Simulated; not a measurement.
# Sn2Ru2Nb, PBE with spin-orbit coupling: a self-consistent calculation at fixed positions

Program: an electronic-structure code (development build), plane waves with its own PAW datasets. The cell is a known structure type with other elements put in, then strained and with its atoms displaced. It was generated, and needn't be a real material.

## Input

Lengths are in Å, energies in eV and positions fractional. Keys for the starting density, mixing and convergence are left out.

```yaml
crystal:
  lattice:
    - [-0.001799, 4.566109, 0.022893]
    - [4.320538, -0.001799, -0.054142]
    - [2.222252, 2.255566, -5.137169]
  atoms:
    - { symbol: Sn, position: [0.381254, 0.380347, 0.239173] }
    - { symbol: Sn, position: [0.611687, 0.618972, 0.757485] }
    - { symbol: Ru, position: [0.751183, 0.242813, 0.509847], spin: 2, spin_axis: [0.36825, 0.37377, -0.85128] }
    - { symbol: Ru, position: [0.256015, 0.75996, 0.487082], spin: 2, spin_axis: [0.36825, 0.37377, -0.85128] }
    - { symbol: Nb, position: [0.001064, 0.004954, 0.0101], spin: 1, spin_axis: [0.36825, 0.37377, -0.85128] }
kpoints:
  mp_grid: { grid: [4, 5, 4], shift: [0.5, 0.0, 0.5] }
magnetization:
  noncollinear: true
  spin_orbit: true
scf:
  occupations: { method: fermi_dirac }
hamiltonian:
  pseudopotentials: { kind: paw_fr }
  xc: pbe
basis:
  ecutwfc: 420
```

## Result

- Free energy: -28363.3115 eV per cell, -5672.6623 eV per atom (its zero depends on the PAW datasets)
- Energy extrapolated to zero smearing: -28363.2317 eV per cell
- Valence electrons: 73
- k-points at the start of the run: 80
- Spin: spinor wavefunctions
- Total spin moment of the cell: about (-0.3, -0.3, -0.7) μB

Electrons near each atom are the smooth valence density's integral over a sphere (radii in Å: Sn 1.40, Ru 1.40, Nb 1.40). The spheres may overlap, only waves up to 11 Å⁻¹ are summed, and the values aren't ionic charges. The spin moments are the program's own, under a smooth weight round each atom that overlaps its neighbours', so an atom can show some of a neighbour's spin and they needn't add up to the total.

| Atom | Electrons | Spin moment (x, y, z), μB |
|---|---|---|
| Sn 1 | 12.73 | 0.00, 0.00, 0.00 |
| Sn 2 | 12.73 | 0.00, 0.00, 0.00 |
| Ru 3 | 15.18 | -0.01, -0.01, -0.03 |
| Ru 4 | 15.18 | -0.01, -0.01, -0.02 |
| Nb 5 | 10.81 | -0.16, -0.17, -0.39 |

Long-wave Fourier components of the smooth valence density, as its integral over the cell times exp(-iG·r), in electrons:

| h k l | d, Å | Re | Im |
|---|---|---|---|
| 0 0 1 | 5.120 | -15.4 | -0.89 |
| 1 0 0 | 4.186 | -6.85 | -0.40 |
| 1 0 1 | 4.154 | -6.93 | -1.08 |
| 0 1 1 | 4.016 | -5.43 | -1.01 |
| 0 1 0 | 3.945 | -4.68 | -0.32 |
| 1 -1 0 | 3.139 | 3.78 | 0.80 |
| 1 1 1 | 3.137 | 3.72 | 0.31 |
| 1 0 -1 | 2.747 | 16.8 | 0.41 |
| 1 0 2 | 2.721 | 18.1 | -0.38 |
| 0 1 2 | 2.711 | 13.9 | -0.74 |
| 1 -1 -1 | 2.706 | 24.5 | 0.12 |
| 1 1 2 | 2.688 | 23.3 | -1.16 |
| 1 1 0 | 2.662 | 24.2 | -0.73 |
| 1 -1 1 | 2.647 | 23.0 | -0.28 |

This state isn't known to be the ground state.
